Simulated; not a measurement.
# RuSr2H6, r2SCAN0: a self-consistent calculation at fixed positions

Program: an electronic-structure code (development build), plane waves with its own PAW datasets. The cell matches entry 1541263 of the Crystallography Open Database, at 0.990 times its volume per atom.

## Input

Lengths are in Å, energies in eV and positions fractional. Keys for the starting density, mixing and convergence are left out.

```yaml
crystal:
  lattice:
    - [0.0, 3.787138, 3.787138]
    - [3.787138, 0.0, 3.787138]
    - [3.787138, 3.787138, 0.0]
  atoms:
    - { symbol: Ru, position: [0.0, 0.0, 0.0] }
    - { symbol: Sr, position: [0.25, 0.25, 0.25] }
    - { symbol: Sr, position: [0.75, 0.75, 0.75] }
    - { symbol: H, position: [0.777, 0.223, 0.223] }
    - { symbol: H, position: [0.223, 0.777, 0.223] }
    - { symbol: H, position: [0.223, 0.777, 0.777] }
    - { symbol: H, position: [0.777, 0.223, 0.777] }
    - { symbol: H, position: [0.223, 0.223, 0.777] }
    - { symbol: H, position: [0.777, 0.777, 0.223] }
kpoints:
  mp_grid: { grid: [3, 3, 3], shift: [0, 0, 0] }
magnetization:
  spin_polarized: false
scf:
  occupations: { method: fermi_dirac }
hamiltonian:
  pseudopotentials: { kind: paw }
  xc: r2scan0
basis:
  ecutwfc: 500
```

## Result

The hybrid ran on the mesh above. Its free energy and density were then corrected to a 4×4×4 mesh, by adding the change that an r2SCAN run showed between the two meshes.

- Free energy: -13101.5540 eV per cell, -1455.7282 eV per atom (its zero depends on the PAW datasets)
- Valence electrons: 42
- k-points at the start of the run: 4
- Spin: not polarised

Electrons near each atom are the smooth valence density's integral over a sphere (radii in Å: Ru 1.40, Sr 1.40, H 0.66). The spheres may overlap, only waves up to 11 Å⁻¹ are summed, and the values aren't ionic charges.

| Atom | Electrons |
|---|---|
| Ru 1 | 15.80 |
| Sr 2 | 8.01 |
| Sr 3 | 8.01 |
| H 4 | 0.71 |
| H 5 | 0.71 |
| H 6 | 0.71 |
| H 7 | 0.71 |
| H 8 | 0.71 |
| H 9 | 0.71 |

Long-wave Fourier components of the smooth valence density, as its integral over the cell times exp(-iG·r), in electrons:

| h k l | d, Å | Re | Im |
|---|---|---|---|
| 0 0 1 | 4.373 | 13.5 | 0.00 |
| 0 1 0 | 4.373 | 13.5 | 0.00 |
| 1 0 0 | 4.373 | 13.5 | 0.00 |
| 1 1 1 | 4.373 | 13.5 | 0.00 |
| 0 1 1 | 3.787 | 1.67 | 0.00 |
| 1 0 1 | 3.787 | 1.67 | 0.00 |
| 1 1 0 | 3.787 | 1.67 | 0.00 |
| 0 1 -1 | 2.678 | 15.4 | 0.00 |
| 1 0 -1 | 2.678 | 15.4 | 0.00 |
| 1 1 2 | 2.678 | 15.4 | 0.00 |
| 1 2 1 | 2.678 | 15.4 | 0.00 |
| 1 -1 0 | 2.678 | 15.4 | 0.00 |
| 2 1 1 | 2.678 | 15.4 | 0.00 |
| 0 1 2 | 2.284 | 6.71 | 0.00 |

This state isn't known to be the ground state.
